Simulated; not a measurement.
# Ca4H4I4, PBE: a self-consistent calculation at fixed positions

Program: an electronic-structure code (development build), plane waves with its own PAW datasets. The cell is strained, with displaced atoms. It was generated, and needn't be a real material.

## Input

Lengths are in Å, energies in eV and positions fractional. Keys for the starting density, mixing and convergence are left out.

```yaml
crystal:
  lattice:
    - [8.154386, -0.007734, -0.011042]
    - [-0.003867, 4.07012, -0.006524]
    - [-0.012125, -0.014329, 8.922276]
  atoms:
    - { symbol: Ca, position: [0.002636, 0.493046, 0.219379] }
    - { symbol: Ca, position: [0.503763, 0.468712, 0.153686] }
    - { symbol: Ca, position: [0.28636, 0.096324, 0.818303] }
    - { symbol: Ca, position: [0.752301, 0.941934, 0.825779] }
    - { symbol: H, position: [0.992773, 0.025741, 0.996152] }
    - { symbol: H, position: [0.51919, 0.96295, 0.97917] }
    - { symbol: H, position: [0.274708, 0.511253, 0.952513] }
    - { symbol: H, position: [0.740317, 0.483512, 0.996224] }
    - { symbol: I, position: [0.029764, 0.585562, 0.662409] }
    - { symbol: I, position: [0.514902, 0.439026, 0.721672] }
    - { symbol: I, position: [0.239704, 0.046667, 0.315046] }
    - { symbol: I, position: [0.693922, 0.008715, 0.333042] }
kpoints:
  mp_grid: { grid: [3, 5, 2], shift: [0.5, 0.0, 0.5] }
magnetization:
  spin_polarized: false
scf:
  occupations: { method: fermi_dirac }
  lower_state_search: "off"
hamiltonian:
  pseudopotentials: { kind: paw }
  xc: pbe
basis:
  ecutwfc: 420
```

## Result

- Free energy: -37392.1730 eV per cell, -3116.0144 eV per atom (its zero depends on the PAW datasets)
- Energy extrapolated to zero smearing: -37392.1730 eV per cell
- Valence electrons: 112
- k-points at the start of the run: 15
- Spin: not polarised

Electrons near each atom are the smooth valence density's integral over a sphere (radii in Å: Ca 1.40, H 0.66, I 1.40). The spheres may overlap, only waves up to 11 Å⁻¹ are summed, and the values aren't ionic charges.

| Atom | Electrons |
|---|---|
| Ca 1 | 8.36 |
| Ca 2 | 8.41 |
| Ca 3 | 8.63 |
| Ca 4 | 8.43 |
| H 5 | 0.58 |
| H 6 | 0.63 |
| H 7 | 0.64 |
| H 8 | 0.61 |
| I 9 | 15.16 |
| I 10 | 15.32 |
| I 11 | 15.22 |
| I 12 | 15.18 |

Long-wave Fourier components of the smooth valence density, as its integral over the cell times exp(-iG·r), in electrons:

| h k l | d, Å | Re | Im |
|---|---|---|---|
| 0 0 1 | 8.922 | -6.39 | 1.35 |
| 1 0 0 | 8.154 | -6.69 | -1.90 |
| 1 0 -1 | 6.027 | -6.63 | 2.44 |
| 1 0 1 | 6.011 | -7.03 | -0.69 |
| 0 0 2 | 4.461 | -48.3 | 7.42 |
| 2 0 0 | 4.077 | 2.71 | -14.1 |
| 0 1 0 | 4.070 | 0.61 | -5.75 |
| 1 0 -2 | 3.918 | 7.17 | 10.5 |
| 1 0 2 | 3.909 | 1.98 | -3.86 |
| 2 0 -1 | 3.712 | 6.47 | -8.52 |
| 0 1 -1 | 3.708 | 1.66 | 16.7 |
| 2 0 1 | 3.704 | -4.72 | 25.0 |
| 0 1 1 | 3.699 | -7.58 | -20.6 |
| 1 -1 0 | 3.644 | 3.70 | -10.3 |

This state isn't known to be the ground state.
